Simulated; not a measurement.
# O6Ba2MoMn, PBE +U: a self-consistent calculation at fixed positions

Program: an electronic-structure code (development build), plane waves with its own PAW datasets. The cell matches entry 7222334 of the Crystallography Open Database, at 1.009 times its volume per atom.

## Input

Lengths are in Å, energies in eV and positions fractional. Keys for the starting density, mixing and convergence are left out.

```yaml
crystal:
  lattice:
    - [0.0, 4.10330715, 4.10330715]
    - [4.10330715, 0.0, 4.10330715]
    - [4.10330715, 4.10330715, 0.0]
  atoms:
    - { symbol: O, position: [0.736, 0.264, 0.264] }
    - { symbol: O, position: [0.264, 0.736, 0.264] }
    - { symbol: O, position: [0.264, 0.736, 0.736] }
    - { symbol: O, position: [0.736, 0.264, 0.736] }
    - { symbol: O, position: [0.264, 0.264, 0.736] }
    - { symbol: O, position: [0.736, 0.736, 0.264] }
    - { symbol: Ba, position: [0.25, 0.25, 0.25] }
    - { symbol: Ba, position: [0.75, 0.75, 0.75] }
    - { symbol: Mo, position: [0.5, 0.5, 0.5], spin: 2.0 }
    - { symbol: Mn, position: [0.0, 0.0, 0.0], spin: 4.5 }
kpoints:
  mp_grid: { grid: [4, 4, 4], shift: [0.0, 0.0, 0.0] }
magnetization:
  spin_polarized: true
scf:
  occupations: { method: methfessel_paxton, width: 0.0396 }
hamiltonian:
  pseudopotentials: { kind: paw }
  xc: pbe
  hubbard:
    projectors: all-electron-ortho-atomic
    sites:
      - { species: Mn, l: d, u_eff: 2.86 }
      - { species: O, l: p, u_eff: 2.68 }
basis:
  ecutwfc: 420
```

## Result

- Free energy: -24160.6442 eV per cell, -2416.0644 eV per atom (its zero depends on the PAW datasets)
- Energy extrapolated to zero smearing: -24160.6442 eV per cell
- Valence electrons: 85
- k-points at the start of the run: 8
- Spin: collinear
- Total spin moment of the cell: about 5.0 μB

Electrons near each atom are the smooth valence density's integral over a sphere (radii in Å: O 0.95, Ba 1.40, Mo 1.40, Mn 1.40). The spheres may overlap, only waves up to 11 Å⁻¹ are summed, and the values aren't ionic charges. The spin moments are the program's own, from other spheres that don't overlap.

| Atom | Electrons | Spin moment, μB |
|---|---|---|
| O 1 | 5.74 | 0.03 |
| O 2 | 5.74 | 0.03 |
| O 3 | 5.74 | 0.03 |
| O 4 | 5.74 | 0.03 |
| O 5 | 5.74 | 0.03 |
| O 6 | 5.74 | 0.03 |
| Ba 7 | 7.37 | 0.00 |
| Ba 8 | 7.37 | 0.00 |
| Mo 9 | 13.55 | 0.06 |
| Mn 10 | 14.18 | 4.18 |

Long-wave Fourier components of the smooth valence density, as its integral over the cell times exp(-iG·r), in electrons:

| h k l | d, Å | Re | Im |
|---|---|---|---|
| 0 0 1 | 4.738 | -0.75 | 0.00 |
| 0 1 0 | 4.738 | -0.75 | 0.00 |
| 1 0 0 | 4.738 | -0.75 | 0.00 |
| 1 1 1 | 4.738 | -0.75 | 0.00 |
| 0 1 1 | 4.103 | 21.4 | 0.00 |
| 1 0 1 | 4.103 | 21.4 | 0.00 |
| 1 1 0 | 4.103 | 21.4 | 0.00 |
| 1 2 1 | 2.901 | 15.1 | 0.00 |
| 2 1 1 | 2.901 | 15.1 | 0.00 |
| 0 1 -1 | 2.901 | 15.1 | 0.00 |
| 1 0 -1 | 2.901 | 15.1 | 0.00 |
| 1 1 2 | 2.901 | 15.1 | 0.00 |
| 1 -1 0 | 2.901 | 15.1 | 0.00 |
| 0 1 2 | 2.474 | 3.84 | 0.00 |

This state isn't known to be the ground state.
